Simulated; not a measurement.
# Fe4SbAs3S4, a composed functional: a self-consistent calculation at fixed positions

Program: an electronic-structure code (development build), plane waves with its own PAW datasets. The cell is a crystal's, with a point defect. It was generated, and needn't be a real material.

## Input

Lengths are in Å, energies in eV and positions fractional. Keys for the starting density, mixing and convergence are left out.

```yaml
crystal:
  lattice:
    - [5.78054, 0.003447, -0.002054]
    - [0.003403, 5.700373, 0.005128]
    - [-2.201736, 0.003535, 5.40062]
  atoms:
    - { symbol: Fe, position: [0.263182, 0.994057, 0.282445] }
    - { symbol: Fe, position: [0.74344, 0.008357, 0.709334] }
    - { symbol: Fe, position: [0.267387, 0.500073, 0.782758] }
    - { symbol: Fe, position: [0.73595, 0.496379, 0.210471] }
    - { symbol: Sb, position: [0.140722, 0.373197, 0.348861] }
    - { symbol: As, position: [0.855009, 0.631889, 0.644785] }
    - { symbol: As, position: [0.154083, 0.12462, 0.851846] }
    - { symbol: As, position: [0.834244, 0.881539, 0.131728] }
    - { symbol: S, position: [0.368116, 0.62503, 0.189367] }
    - { symbol: S, position: [0.664833, 0.37169, 0.83017] }
    - { symbol: S, position: [0.341755, 0.875062, 0.675453] }
    - { symbol: S, position: [0.649589, 0.121418, 0.311411] }
kpoints:
  mp_grid: { grid: [4, 3, 4], shift: [0.0, 0.0, 0.0] }
magnetization:
  spin_polarized: false
scf:
  occupations: { method: tetrahedron }
  lower_state_search: "off"
hamiltonian:
  pseudopotentials: { kind: paw }
  xc:
    exchange: { pbe: { weight: 1.0, kappa: 0.929, mu: 0.2401 } }
    correlation: lda
basis:
  ecutwfc: 420
```

## Result

- Free energy: -43041.0025 eV per cell, -3586.7502 eV per atom (its zero depends on the PAW datasets)
- Valence electrons: 148
- k-points at the start of the run: 26
- Spin: not polarised

Electrons near each atom are the smooth valence density's integral over a sphere (radii in Å: Fe 1.40, Sb 1.40, As 1.40, S 1.32). The spheres may overlap, only waves up to 11 Å⁻¹ are summed, and the values aren't ionic charges.

| Atom | Electrons |
|---|---|
| Fe 1 | 16.35 |
| Fe 2 | 16.31 |
| Fe 3 | 16.32 |
| Fe 4 | 16.56 |
| Sb 5 | 13.59 |
| As 6 | 14.32 |
| As 7 | 14.42 |
| As 8 | 14.39 |
| S 9 | 5.67 |
| S 10 | 5.61 |
| S 11 | 5.59 |
| S 12 | 5.65 |

Long-wave Fourier components of the smooth valence density, as its integral over the cell times exp(-iG·r), in electrons:

| h k l | d, Å | Re | Im |
|---|---|---|---|
| 0 1 0 | 5.700 | 1.40 | -0.21 |
| 0 0 1 | 5.400 | 1.41 | 0.60 |
| 1 0 0 | 5.352 | 14.5 | 1.65 |
| 1 0 -1 | 4.819 | -2.11 | -1.13 |
| 0 1 1 | 3.924 | 4.08 | -0.92 |
| 0 1 -1 | 3.917 | 3.45 | -0.84 |
| 1 1 0 | 3.905 | -15.9 | -0.72 |
| 1 -1 0 | 3.898 | 16.9 | 0.44 |
| 1 1 -1 | 3.680 | 37.3 | -0.66 |
| 1 -1 -1 | 3.680 | 36.5 | -1.44 |
| 1 0 1 | 3.238 | 0.69 | 2.70 |
| 1 0 -2 | 2.889 | -42.0 | 2.97 |
| 2 0 -1 | 2.867 | -0.38 | -0.18 |
| 0 2 0 | 2.850 | 44.4 | -1.06 |

This state isn't known to be the ground state.
